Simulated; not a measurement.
# SrO, r2SCAN: a self-consistent calculation at fixed positions

Program: an electronic-structure code (development build), plane waves with its own PAW datasets. The cell is a known structure type with other elements put in, at an estimated volume, with no exact symmetry. It was generated, and needn't be a real material.

## Input

Lengths are in Å, energies in eV and positions fractional. Keys for the starting density, mixing and convergence are left out.

```yaml
crystal:
  lattice:
    - [-0.00980711, 2.5947749, 2.57991518]
    - [2.60000297, -0.02481039, 2.59491846]
    - [2.6146603, 2.62443452, -0.03946773]
  atoms:
    - { symbol: Sr, position: [0.89684, 0.060171, 0.037707] }
    - { symbol: O, position: [0.522152, 0.418978, 0.460072] }
kpoints:
  mp_grid: { grid: [6, 6, 6], shift: [0.0, 0.0, 0.5] }
magnetization:
  spin_polarized: false
scf:
  occupations: { method: fermi_dirac }
  lower_state_search: "off"
hamiltonian:
  pseudopotentials: { kind: paw }
  xc: r2scan
basis:
  ecutwfc: 500
```

## Result

- Free energy: -4126.3514 eV per cell, -2063.1757 eV per atom (its zero depends on the PAW datasets)
- Energy extrapolated to zero smearing: -4126.3514 eV per cell
- Valence electrons: 16
- k-points at the start of the run: 108
- Spin: not polarised

Electrons near each atom are the smooth valence density's integral over a sphere (radii in Å: Sr 1.40, O 0.95). The spheres may overlap, only waves up to 11 Å⁻¹ are summed, and the values aren't ionic charges.

| Atom | Electrons |
|---|---|
| Sr 1 | 8.32 |
| O 2 | 5.71 |

Long-wave Fourier components of the smooth valence density, as its integral over the cell times exp(-iG·r), in electrons:

| h k l | d, Å | Re | Im |
|---|---|---|---|
| 0 0 1 | 3.050 | 0.10 | -2.26 |
| 0 1 0 | 3.028 | 0.35 | -4.01 |
| 1 0 0 | 3.005 | -0.83 | 3.47 |
| 1 1 1 | 2.990 | 0.91 | -2.51 |
| 1 0 1 | 2.622 | 7.81 | 2.05 |
| 0 1 1 | 2.612 | 6.24 | 0.69 |
| 1 1 0 | 2.607 | 7.68 | 2.56 |
| 0 1 -1 | 1.868 | 4.50 | 0.42 |
| 1 0 -1 | 1.854 | 3.64 | 0.39 |
| 1 1 2 | 1.852 | 3.50 | 1.69 |
| 1 -1 0 | 1.849 | 3.07 | -0.05 |
| 1 2 1 | 1.837 | 2.80 | 1.79 |
| 2 1 1 | 1.829 | 3.69 | 2.33 |
| 1 0 2 | 1.591 | -0.83 | -0.49 |

This state isn't known to be the ground state.
